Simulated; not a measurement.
# Fe2As4, PBE: a self-consistent calculation at fixed positions

Program: an electronic-structure code (development build), plane waves with its own PAW datasets. The cell is disordered. It was generated, and needn't be a real material.

## Input

Lengths are in Å, energies in eV and positions fractional. Keys for the starting density, mixing and convergence are left out.

```yaml
crystal:
  lattice:
    - [4.564185, 0.608425, -0.665085]
    - [-0.020016, 3.907949, -0.096062]
    - [0.439874, 0.381096, 5.237095]
  atoms:
    - { symbol: Fe, position: [0.052851, 0.092698, 0.227413] }
    - { symbol: Fe, position: [0.772165, 0.638589, 0.427768] }
    - { symbol: As, position: [0.36373, 0.53623, 0.123963] }
    - { symbol: As, position: [0.461296, 0.195062, 0.531188] }
    - { symbol: As, position: [0.614265, 0.998892, 0.963859] }
    - { symbol: As, position: [0.210775, 0.732398, 0.691287] }
kpoints:
  mp_grid: { grid: [4, 5, 4], shift: [0.5, 0.0, 0.0] }
magnetization:
  spin_polarized: false
scf:
  occupations: { method: fermi_dirac }
  lower_state_search: "off"
hamiltonian:
  pseudopotentials: { kind: paw }
  xc: pbe
basis:
  ecutwfc: 420
```

## Result

- Free energy: -28380.6345 eV per cell, -4730.1058 eV per atom (its zero depends on the PAW datasets)
- Energy extrapolated to zero smearing: -28380.5029 eV per cell
- Valence electrons: 92
- k-points at the start of the run: 40
- Spin: not polarised

Electrons near each atom are the smooth valence density's integral over a sphere (radii in Å: Fe 1.40, As 1.40). The spheres may overlap, only waves up to 11 Å⁻¹ are summed, and the values aren't ionic charges.

| Atom | Electrons |
|---|---|
| Fe 1 | 15.73 |
| Fe 2 | 15.73 |
| As 3 | 14.53 |
| As 4 | 14.53 |
| As 5 | 14.29 |
| As 6 | 14.29 |

Long-wave Fourier components of the smooth valence density, as its integral over the cell times exp(-iG·r), in electrons:

| h k l | d, Å | Re | Im |
|---|---|---|---|
| 0 0 1 | 5.255 | -6.32 | -11.9 |
| 1 0 0 | 4.606 | -11.5 | -7.02 |
| 0 1 0 | 3.871 | 5.39 | 6.06 |
| 1 0 -1 | 3.567 | -8.00 | 4.73 |
| 1 0 1 | 3.369 | 0.79 | -12.6 |
| 0 1 1 | 3.201 | -0.45 | 1.19 |
| 1 1 0 | 3.177 | 1.70 | 9.50 |
| 0 1 -1 | 3.038 | 16.2 | -3.95 |
| 1 -1 0 | 2.788 | 4.88 | -1.48 |
| 1 1 1 | 2.725 | -3.47 | 2.72 |
| 1 1 -1 | 2.712 | 22.6 | 7.24 |
| 0 0 2 | 2.627 | 6.36 | -9.38 |
| 1 -1 -1 | 2.542 | -10.4 | 53.4 |
| 1 -1 1 | 2.390 | 1.81 | 1.82 |

This state isn't known to be the ground state.
